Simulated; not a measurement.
# K2Cu2F6, PBE: a self-consistent calculation at fixed positions

Program: an electronic-structure code (development build), plane waves with its own PAW datasets. The cell is strained, with displaced atoms. It was generated, and needn't be a real material.

## Input

Lengths are in Å, energies in eV and positions fractional. Keys for the starting density, mixing and convergence are left out.

```yaml
crystal:
  lattice:
    - [-3.100734, 3.025622, 4.133804]
    - [2.926172, -3.059061, 4.028487]
    - [3.063086, 3.021413, -4.158759]
  atoms:
    - { symbol: K, position: [0.254326, 0.239042, 0.99679] }
    - { symbol: K, position: [0.76925, 0.782986, 0.00886] }
    - { symbol: Cu, position: [0.510301, 0.976915, 0.508935] }
    - { symbol: Cu, position: [0.989993, 0.489035, 0.483777] }
    - { symbol: F, position: [0.734209, 0.231742, 0.484478] }
    - { symbol: F, position: [0.26803, 0.737208, 0.499967] }
    - { symbol: F, position: [0.72301, 0.220575, 0.977508] }
    - { symbol: F, position: [0.227789, 0.326749, 0.514243] }
    - { symbol: F, position: [0.308056, 0.784274, 0.049911] }
    - { symbol: F, position: [0.790038, 0.713497, 0.528327] }
kpoints:
  mp_grid: { grid: [4, 4, 4], shift: [0.0, 0.0, 0.5] }
magnetization:
  spin_polarized: false
scf:
  occupations: { method: fermi_dirac }
  lower_state_search: "off"
hamiltonian:
  pseudopotentials: { kind: paw }
  xc: pbe
basis:
  ecutwfc: 420
```

## Result

- Free energy: -21179.6330 eV per cell, -2117.9633 eV per atom (its zero depends on the PAW datasets)
- Energy extrapolated to zero smearing: -21179.5872 eV per cell
- Valence electrons: 98
- k-points at the start of the run: 32
- Spin: not polarised

Electrons near each atom are the smooth valence density's integral over a sphere (radii in Å: K 1.40, Cu 1.40, F 0.96). The spheres may overlap, only waves up to 11 Å⁻¹ are summed, and the values aren't ionic charges.

| Atom | Electrons |
|---|---|
| K 1 | 7.82 |
| K 2 | 7.83 |
| Cu 3 | 18.58 |
| Cu 4 | 19.26 |
| F 5 | 6.66 |
| F 6 | 6.68 |
| F 7 | 6.68 |
| F 8 | 6.74 |
| F 9 | 6.66 |
| F 10 | 6.71 |

Long-wave Fourier components of the smooth valence density, as the integral over the cell of the density times exp(-iG·r), in electrons:

| h k l | d, Å | Re | Im |
|---|---|---|---|
| 1 0 -1 | 4.928 | -1.57 | 0.28 |
| 0 1 -1 | 4.878 | 6.80 | -3.88 |
| 1 0 0 | 4.837 | -1.66 | 2.27 |
| 0 1 0 | 4.729 | 0.08 | 1.68 |
| 1 -1 0 | 4.281 | -33.5 | 6.52 |
| 0 0 1 | 4.227 | -32.1 | -0.96 |
| 1 1 -1 | 4.078 | 31.3 | 2.80 |
| 1 -1 1 | 3.023 | 29.8 | -0.90 |
| 1 -1 -1 | 2.992 | 29.1 | -7.29 |
| 2 0 -1 | 2.990 | -28.0 | 2.69 |
| 1 1 -2 | 2.990 | -27.1 | -0.98 |
| 0 2 -1 | 2.917 | -29.2 | -4.16 |
| 1 1 0 | 2.883 | -27.9 | 0.17 |
| 2 -1 -1 | 2.587 | -7.20 | 1.50 |

This state isn't known to be the ground state.
